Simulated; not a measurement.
# O4BrGdBi2, r2SCAN +U: a self-consistent calculation at fixed positions

Program: an electronic-structure code (development build), plane waves with its own PAW datasets. The cell matches entry 1526516 of the Crystallography Open Database, at 0.980 times its volume per atom.

## Input

Lengths are in Å, energies in eV and positions fractional. Keys for the starting density, mixing and convergence are left out.

```yaml
crystal:
  lattice:
    - [3.869708, 0.0, 0.0]
    - [0.0, 3.869708, 0.0]
    - [0.0, 0.0, 9.110572]
  atoms:
    - { symbol: O, position: [0.5, 0.0, 0.847], spin: 0.0 }
    - { symbol: O, position: [0.0, 0.5, 0.847], spin: 0.0 }
    - { symbol: O, position: [0.5, 0.0, 0.153], spin: 0.0 }
    - { symbol: O, position: [0.0, 0.5, 0.153], spin: 0.0 }
    - { symbol: Br, position: [0.0, 0.0, 0.5], spin: 0.0 }
    - { symbol: Gd, position: [0.0, 0.0, 0.0], spin: 7.0 }
    - { symbol: Bi, position: [0.5, 0.5, 0.7265], spin: 0.0 }
    - { symbol: Bi, position: [0.5, 0.5, 0.2735], spin: 0.0 }
kpoints:
  mp_grid: { grid: [5, 5, 2], shift: [0.0, 0.0, 0.0] }
magnetization:
  spin_polarized: true
scf:
  occupations: { method: fermi_dirac }
hamiltonian:
  pseudopotentials: { kind: paw }
  xc: r2scan
  hubbard:
    projectors: all-electron-ortho-atomic
    sites: [{ species: Gd, l: f, u_eff: 2.4 }]
    double_counting: amf
basis:
  ecutwfc: 500
```

## Result

- Free energy: -39242.1626 eV per cell, -4905.2703 eV per atom (its zero depends on the PAW datasets)
- Energy extrapolated to zero smearing: -39242.1626 eV per cell
- Valence electrons: 79
- k-points at the start of the run: 12
- Spin: collinear
- Total spin moment of the cell: about 7.0 μB

Electrons near each atom are the smooth valence density's integral over a sphere (radii in Å: O 0.95, Br 1.40, Gd 1.40, Bi 1.40). The spheres may overlap, only waves up to 11 Å⁻¹ are summed, and the values aren't ionic charges. The spin moments are the program's own, from other spheres that don't overlap.

| Atom | Electrons | Spin moment, μB |
|---|---|---|
| O 1 | 5.75 | 0.00 |
| O 2 | 5.75 | 0.00 |
| O 3 | 5.75 | 0.00 |
| O 4 | 5.75 | 0.00 |
| Br 5 | 6.12 | 0.00 |
| Gd 6 | 15.76 | 6.88 |
| Bi 7 | 12.72 | 0.00 |
| Bi 8 | 12.72 | 0.00 |

Eigenvalues of the Hubbard occupation matrices (spin up; spin down):

- Gd 6 4f: 1.00 1.00 1.00 1.00 1.00 1.00 1.00; 0.01 0.01 0.01 0.01 0.01 0.01 0.03

Long-wave Fourier components of the smooth valence density, as its integral over the cell times exp(-iG·r), in electrons:

| h k l | d, Å | Re | Im |
|---|---|---|---|
| 0 0 1 | 9.111 | 19.6 | 0.00 |
| 0 0 2 | 4.555 | -9.67 | 0.00 |
| 0 1 0 | 3.870 | -2.71 | 0.00 |
| 1 0 0 | 3.870 | -2.71 | 0.00 |
| 0 1 1 | 3.562 | 10.9 | 0.00 |
| 0 1 -1 | 3.562 | 10.9 | 0.00 |
| 1 0 1 | 3.562 | 10.9 | 0.00 |
| 1 0 -1 | 3.562 | 10.9 | 0.00 |
| 0 0 3 | 3.037 | -3.29 | 0.00 |
| 0 1 2 | 2.949 | 27.8 | 0.00 |
| 0 1 -2 | 2.949 | 27.8 | 0.00 |
| 1 0 2 | 2.949 | 27.8 | 0.00 |
| 1 0 -2 | 2.949 | 27.8 | 0.00 |
| 1 1 0 | 2.736 | 9.03 | 0.00 |

This state isn't known to be the ground state.
